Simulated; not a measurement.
# YbB2Ru3, r2SCAN with spin-orbit coupling: a self-consistent calculation at fixed positions

Program: an electronic-structure code (development build), plane waves with its own PAW datasets. The cell matches entry 4331432 of the Crystallography Open Database, at 1.042 times its volume per atom.

## Input

Lengths are in Å, energies in eV and positions fractional. Keys for the starting density, mixing and convergence are left out.

```yaml
crystal:
  lattice:
    - [2.764421, 4.788114, 0.0]
    - [-2.764421, 4.788114, 0.0]
    - [0.0, 0.0, 3.044208]
  atoms:
    - { symbol: Yb, position: [0.0, 0.0, 0.0], spin: 1, spin_axis: [0.5, 0.86603, 0.0] }
    - { symbol: B, position: [0.3333, 0.3334, 0.0] }
    - { symbol: B, position: [0.6666, 0.6667, 0.0] }
    - { symbol: Ru, position: [0.5, 0.5, 0.5], spin: 2, spin_axis: [0.5, 0.86603, 0.0] }
    - { symbol: Ru, position: [0.5, 0.0, 0.5], spin: 2, spin_axis: [0.5, 0.86603, 0.0] }
    - { symbol: Ru, position: [0.0, 0.5, 0.5], spin: 2, spin_axis: [0.5, 0.86603, 0.0] }
kpoints:
  mp_grid: { grid: [4, 4, 6], shift: [0.0, 0.0, 0.5] }
magnetization:
  noncollinear: true
  spin_orbit: true
scf:
  occupations: { method: fermi_dirac }
hamiltonian:
  pseudopotentials: { kind: paw_fr }
  xc: r2scan
basis:
  ecutwfc: 500
```

## Result

- Free energy: -31750.3185 eV per cell, -5291.7197 eV per atom (its zero depends on the PAW datasets)
- Energy extrapolated to zero smearing: -31750.1912 eV per cell
- Valence electrons: 78
- k-points at the start of the run: 60
- Spin: spinor wavefunctions
- Total spin moment of the cell: about (0.2, 0.4, 0.0) μB

Electrons near each atom are the smooth valence density's integral over a sphere (radii in Å: Yb 1.40, B 1.15, Ru 1.40). The spheres may overlap, only waves up to 11 Å⁻¹ are summed, and the values aren't ionic charges. The spin moments are the program's own, under a smooth weight round each atom that overlaps its neighbours', so an atom can show some of a neighbour's spin and they needn't add up to the total.

| Atom | Electrons | Spin moment (x, y, z), μB |
|---|---|---|
| Yb 1 | 22.03 | 0.13, 0.23, 0.00 |
| B 2 | 3.10 | 0.00, 0.00, 0.00 |
| B 3 | 3.10 | 0.00, 0.00, 0.00 |
| Ru 4 | 15.46 | 0.03, 0.05, 0.00 |
| Ru 5 | 15.46 | 0.03, 0.05, 0.00 |
| Ru 6 | 15.46 | 0.03, 0.05, 0.00 |

Long-wave Fourier components of the smooth valence density, as its integral over the cell times exp(-iG·r), in electrons:

| h k l | d, Å | Re | Im |
|---|---|---|---|
| 0 1 0 | 4.788 | 4.99 | 0.00 |
| 1 0 0 | 4.788 | 4.99 | 0.00 |
| 1 1 0 | 4.788 | 4.99 | 0.00 |
| 0 0 1 | 3.044 | -10.0 | 0.00 |
| 1 -1 0 | 2.764 | 8.83 | 0.00 |
| 1 2 0 | 2.764 | 8.83 | 0.00 |
| 2 1 0 | 2.764 | 8.83 | 0.00 |
| 0 1 1 | 2.569 | 21.9 | 0.00 |
| 0 1 -1 | 2.569 | 21.9 | 0.00 |
| 1 0 1 | 2.569 | 21.9 | 0.00 |
| 1 0 -1 | 2.569 | 21.9 | 0.00 |
| 1 1 1 | 2.569 | 21.9 | 0.00 |
| 1 1 -1 | 2.569 | 21.9 | 0.00 |
| 0 2 0 | 2.394 | 35.6 | 0.00 |

This state isn't known to be the ground state.
